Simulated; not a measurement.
# UO2, PBE +U: a self-consistent calculation at fixed positions

Program: an electronic-structure code (development build), plane waves with its own PAW datasets. The cell is a known structure type with other elements put in, at an estimated volume. It was generated, and needn't be a real material.

## Input

Lengths are in Å, energies in eV and positions fractional. Keys for the starting density, mixing and convergence are left out.

```yaml
crystal:
  lattice:
    - [0.0, 2.78181302, 2.78181302]
    - [2.78181302, 0.0, 2.78181302]
    - [2.78181302, 2.78181302, 0.0]
  symmetry: { detect: false, time_reversal: true }
  atoms:
    - { symbol: U, position: [0.0, 0.0, 0.0], spin: 2.0 }
    - { symbol: O, position: [0.25, 0.25, 0.25] }
    - { symbol: O, position: [0.75, 0.75, 0.75] }
kpoints:
  mp_grid: { grid: [6, 6, 6], shift: [0.0, 0.0, 0.0] }
magnetization:
  spin_polarized: true
scf:
  occupations: { method: fermi_dirac }
hamiltonian:
  pseudopotentials: { kind: paw }
  xc: pbe
  hubbard:
    projectors: all-electron-ortho-atomic
    sites: [{ species: U, l: f, u_eff: 5.22 }]
basis:
  ecutwfc: 420
```

## Result

- Free energy: -15228.1667 eV per cell, -5076.0556 eV per atom (its zero depends on the PAW datasets)
- Energy extrapolated to zero smearing: -15228.1667 eV per cell
- Valence electrons: 26
- k-points at the start of the run: 112
- Spin: collinear
- Total spin moment of the cell: about 2.0 μB

Electrons near each atom are the smooth valence density's integral over a sphere (radii in Å: U 1.40, O 0.95). The spheres may overlap, only waves up to 11 Å⁻¹ are summed, and the values aren't ionic charges. The spin moments are the program's own, from other spheres that don't overlap.

| Atom | Electrons | Spin moment, μB |
|---|---|---|
| U 1 | 10.76 | 1.77 |
| O 2 | 5.73 | -0.01 |
| O 3 | 5.73 | -0.01 |

Eigenvalues of the Hubbard occupation matrices (spin up; spin down):

- U 1 5f: 0.03 0.04 0.04 0.04 0.11 1.00 1.00; 0.02 0.02 0.03 0.03 0.04 0.04 0.09

Long-wave Fourier components of the smooth valence density, as the integral over the cell of the density times exp(-iG·r), in electrons:

| h k l | d, Å | Re | Im |
|---|---|---|---|
| 0 0 1 | 3.212 | 6.10 | 0.00 |
| 0 1 0 | 3.212 | 6.08 | 0.00 |
| 1 0 0 | 3.212 | 6.08 | 0.00 |
| 1 1 1 | 3.212 | 6.10 | 0.00 |
| 0 1 1 | 2.782 | -3.90 | 0.00 |
| 1 0 1 | 2.782 | -3.90 | 0.00 |
| 1 1 0 | 2.782 | -3.90 | 0.00 |
| 1 2 1 | 1.967 | 7.85 | 0.00 |
| 2 1 1 | 1.967 | 7.85 | 0.00 |
| 0 1 -1 | 1.967 | 7.85 | 0.00 |
| 1 0 -1 | 1.967 | 7.85 | 0.00 |
| 1 1 2 | 1.967 | 7.98 | 0.00 |
| 1 -1 0 | 1.967 | 7.90 | 0.00 |
| 0 1 2 | 1.677 | 0.89 | 0.00 |

This state isn't known to be the ground state. An open f shell has many self-consistent states, and a run often ends in a higher one.
